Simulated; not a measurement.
# Cl8Li6Ir, PBE: a self-consistent calculation at fixed positions

Program: an electronic-structure code (development build), plane waves with its own PAW datasets. The cell is a known structure type with other elements put in, at an estimated volume. It was generated, and needn't be a real material.

## Input

Lengths are in Å, energies in eV and positions fractional. Keys for the starting density, mixing and convergence are left out.

```yaml
crystal:
  lattice:
    - [0.0, 5.092879, 5.092879]
    - [5.092879, 0.0, 5.092879]
    - [5.092879, 5.092879, 0.0]
  atoms:
    - { symbol: Cl, position: [0.757, 0.243, 0.243] }
    - { symbol: Cl, position: [0.243, 0.757, 0.243] }
    - { symbol: Cl, position: [0.243, 0.757, 0.757] }
    - { symbol: Cl, position: [0.757, 0.243, 0.757] }
    - { symbol: Cl, position: [0.243, 0.243, 0.757] }
    - { symbol: Cl, position: [0.757, 0.757, 0.243] }
    - { symbol: Cl, position: [0.25, 0.25, 0.25] }
    - { symbol: Cl, position: [0.75, 0.75, 0.75] }
    - { symbol: Li, position: [0.5, 0.0, 0.0] }
    - { symbol: Li, position: [0.5, 0.0, 0.5] }
    - { symbol: Li, position: [0.0, 0.5, 0.5] }
    - { symbol: Li, position: [0.0, 0.5, 0.0] }
    - { symbol: Li, position: [0.5, 0.5, 0.0] }
    - { symbol: Li, position: [0.0, 0.0, 0.5] }
    - { symbol: Ir, position: [0.0, 0.0, 0.0] }
kpoints:
  mp_grid: { grid: [3, 3, 3], shift: [0.0, 0.0, 0.0] }
magnetization:
  spin_polarized: false
scf:
  occupations: { method: fermi_dirac, width: 0.1292 }
  lower_state_search: "off"
hamiltonian:
  pseudopotentials: { kind: paw }
  xc: pbe
basis:
  ecutwfc: 420
```

## Result

- Free energy: -21820.8090 eV per cell, -1454.7206 eV per atom (its zero depends on the PAW datasets)
- Energy extrapolated to zero smearing: -21820.7042 eV per cell
- Valence electrons: 91
- k-points at the start of the run: 4
- Spin: not polarised

Electrons near each atom are the smooth valence density's integral over a sphere (radii in Å: Cl 1.28, Li 1.40, Ir 1.40). The spheres may overlap, only waves up to 11 Å⁻¹ are summed, and the values aren't ionic charges.

| Atom | Electrons |
|---|---|
| Cl 1 | 6.27 |
| Cl 2 | 6.27 |
| Cl 3 | 6.27 |
| Cl 4 | 6.27 |
| Cl 5 | 6.27 |
| Cl 6 | 6.27 |
| Cl 7 | 6.28 |
| Cl 8 | 6.28 |
| Li 9 | 2.68 |
| Li 10 | 2.68 |
| Li 11 | 2.68 |
| Li 12 | 2.68 |
| Li 13 | 2.68 |
| Li 14 | 2.68 |
| Ir 15 | 15.85 |

Long-wave Fourier components of the smooth valence density, as its integral over the cell times exp(-iG·r), in electrons:

| h k l | d, Å | Re | Im |
|---|---|---|---|
| 0 0 1 | 5.881 | 16.1 | 0.00 |
| 0 1 0 | 5.881 | 16.1 | 0.00 |
| 1 0 0 | 5.881 | 16.1 | 0.00 |
| 1 1 1 | 5.881 | 16.1 | 0.00 |
| 0 1 1 | 5.093 | 9.23 | 0.00 |
| 1 0 1 | 5.093 | 9.23 | 0.00 |
| 1 1 0 | 5.093 | 9.23 | 0.00 |
| 1 1 2 | 3.601 | 7.71 | 0.00 |
| 1 -1 0 | 3.601 | 7.71 | 0.00 |
| 0 1 -1 | 3.601 | 7.71 | 0.00 |
| 1 0 -1 | 3.601 | 7.71 | 0.00 |
| 1 2 1 | 3.601 | 7.71 | 0.00 |
| 2 1 1 | 3.601 | 7.71 | 0.00 |
| 0 1 2 | 3.071 | 9.84 | 0.00 |

This state isn't known to be the ground state.
